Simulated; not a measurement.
# Ca4As2, r2SCAN: a self-consistent calculation at fixed positions

Program: an electronic-structure code (development build), plane waves with its own PAW datasets. The cell is strained, with displaced atoms. It was generated, and needn't be a real material.

## Input

Lengths are in Å, energies in eV and positions fractional. Keys for the starting density, mixing and convergence are left out.

```yaml
crystal:
  lattice:
    - [-4.5e-05, 4.770608, -6.1e-05]
    - [4.770659, -4.5e-05, 9.0e-06]
    - [2.385291, 2.385384, -8.016386]
  atoms:
    - { symbol: Ca, position: [0.529074, 0.029185, 0.985124] }
    - { symbol: Ca, position: [0.991921, 0.544104, 0.993513] }
    - { symbol: Ca, position: [0.376978, 0.32236, 0.327898] }
    - { symbol: Ca, position: [0.667656, 0.674775, 0.665105] }
    - { symbol: As, position: [0.129663, 0.146041, 0.744904] }
    - { symbol: As, position: [0.885216, 0.839663, 0.266411] }
kpoints:
  mp_grid: { grid: [4, 4, 3], shift: [0.5, 0.5, 0.5] }
magnetization:
  spin_polarized: false
scf:
  occupations: { method: fermi_dirac }
  lower_state_search: "off"
hamiltonian:
  pseudopotentials: { kind: paw }
  xc: r2scan
basis:
  ecutwfc: 500
```

## Result

- Free energy: -17021.9179 eV per cell, -2836.9863 eV per atom (its zero depends on the PAW datasets)
- Energy extrapolated to zero smearing: -17021.9110 eV per cell
- Valence electrons: 70
- k-points at the start of the run: 24
- Spin: not polarised

Electrons near each atom are the smooth valence density's integral over a sphere (radii in Å: Ca 1.40, As 1.40). The spheres may overlap, only waves up to 11 Å⁻¹ are summed, and the values aren't ionic charges.

| Atom | Electrons |
|---|---|
| Ca 1 | 8.45 |
| Ca 2 | 8.46 |
| Ca 3 | 8.28 |
| Ca 4 | 8.30 |
| As 5 | 14.06 |
| As 6 | 14.01 |

Long-wave Fourier components of the smooth valence density, as its integral over the cell times exp(-iG·r), in electrons:

| h k l | d, Å | Re | Im |
|---|---|---|---|
| 0 0 1 | 8.016 | 7.31 | 1.06 |
| 0 1 0 | 4.572 | 7.82 | 1.31 |
| 0 1 1 | 4.572 | 11.5 | 1.02 |
| 1 0 1 | 4.572 | 10.3 | 0.67 |
| 1 0 0 | 4.572 | 9.22 | 2.14 |
| 0 0 2 | 4.008 | -17.0 | 3.25 |
| 1 0 2 | 3.559 | -5.79 | 1.73 |
| 0 1 -1 | 3.559 | -6.76 | -1.44 |
| 0 1 2 | 3.559 | -2.77 | 2.34 |
| 1 0 -1 | 3.559 | -4.35 | -0.04 |
| 1 -1 0 | 3.373 | 21.4 | -5.69 |
| 1 1 1 | 3.373 | 22.1 | 0.63 |
| 1 -1 1 | 3.109 | -23.6 | -0.96 |
| 1 -1 -1 | 3.109 | -12.0 | -0.67 |

This state isn't known to be the ground state.
